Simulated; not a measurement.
# Sc2Rh2, PBE0: a self-consistent calculation at fixed positions

Program: an electronic-structure code (development build), plane waves with its own PAW datasets. The cell is strained, with displaced atoms. It was generated, and needn't be a real material.

## Input

Lengths are in Å, energies in eV and positions fractional. Keys for the starting density, mixing and convergence are left out.

```yaml
crystal:
  lattice:
    - [3.157957, 0.03866, -3.210622]
    - [0.042158, 3.153715, 0.003498]
    - [3.150258, 0.045657, 3.202923]
  atoms:
    - { symbol: Sc, position: [0.009798, 0.501089, 0.516008], spin: 0.0 }
    - { symbol: Sc, position: [0.52377, 0.529664, 0.002303], spin: 0.0 }
    - { symbol: Rh, position: [0.00287, 0.05721, 0.989664], spin: 1.0 }
    - { symbol: Rh, position: [0.514748, 0.01592, 0.458172], spin: -1.0 }
kpoints:
  mp_grid: { grid: [2, 3, 2], shift: [0, 0, 0] }
magnetization:
  spin_polarized: true
scf:
  occupations: { method: fermi_dirac }
hamiltonian:
  pseudopotentials: { kind: paw }
  xc: pbe0
basis:
  ecutwfc: 420
```

## Result

The hybrid ran on the mesh above. Its free energy and density were then corrected to a 4×6×4 mesh, by adding the change that a PBE run showed between the two meshes.

- Free energy: -17085.3345 eV per cell, -4271.3336 eV per atom (its zero depends on the PAW datasets)
- Valence electrons: 56
- k-points at the start of the run: 8
- Spin: collinear
- Total spin moment of the cell: about 0.2 μB

Electrons near each atom are the smooth valence density's integral over a sphere (radii in Å: Sc 1.40, Rh 1.40). The spheres may overlap, only waves up to 11 Å⁻¹ are summed, and the values aren't ionic charges. The spin moments are the program's own, from other spheres that don't overlap.

| Atom | Electrons | Spin moment, μB |
|---|---|---|
| Sc 1 | 9.78 | 0.00 |
| Sc 2 | 9.81 | 0.04 |
| Rh 3 | 16.45 | 0.00 |
| Rh 4 | 16.44 | -0.01 |

Long-wave Fourier components of the smooth valence density, as the integral over the cell of the density times exp(-iG·r), in electrons:

| h k l | d, Å | Re | Im |
|---|---|---|---|
| 1 0 0 | 4.502 | 0.14 | 1.77 |
| 0 0 1 | 4.491 | 0.48 | -1.99 |
| 1 0 -1 | 3.207 | 8.71 | -4.28 |
| 1 0 1 | 3.153 | 9.27 | 4.59 |
| 0 1 0 | 3.153 | 8.69 | -3.84 |
| 0 1 1 | 2.606 | -0.21 | -3.73 |
| 1 1 0 | 2.604 | -0.78 | -3.12 |
| 1 -1 0 | 2.562 | -0.53 | 3.53 |
| 0 1 -1 | 2.556 | -0.19 | 0.88 |
| 1 1 1 | 2.260 | 24.5 | -4.28 |
| 2 0 0 | 2.251 | 24.7 | -3.69 |
| 1 -1 -1 | 2.251 | 24.5 | 0.62 |
| 1 1 -1 | 2.246 | 23.2 | -8.14 |
| 0 0 2 | 2.246 | 23.8 | 3.89 |

This state isn't known to be the ground state. The atoms' spin moments are those before the correction to the finer mesh.
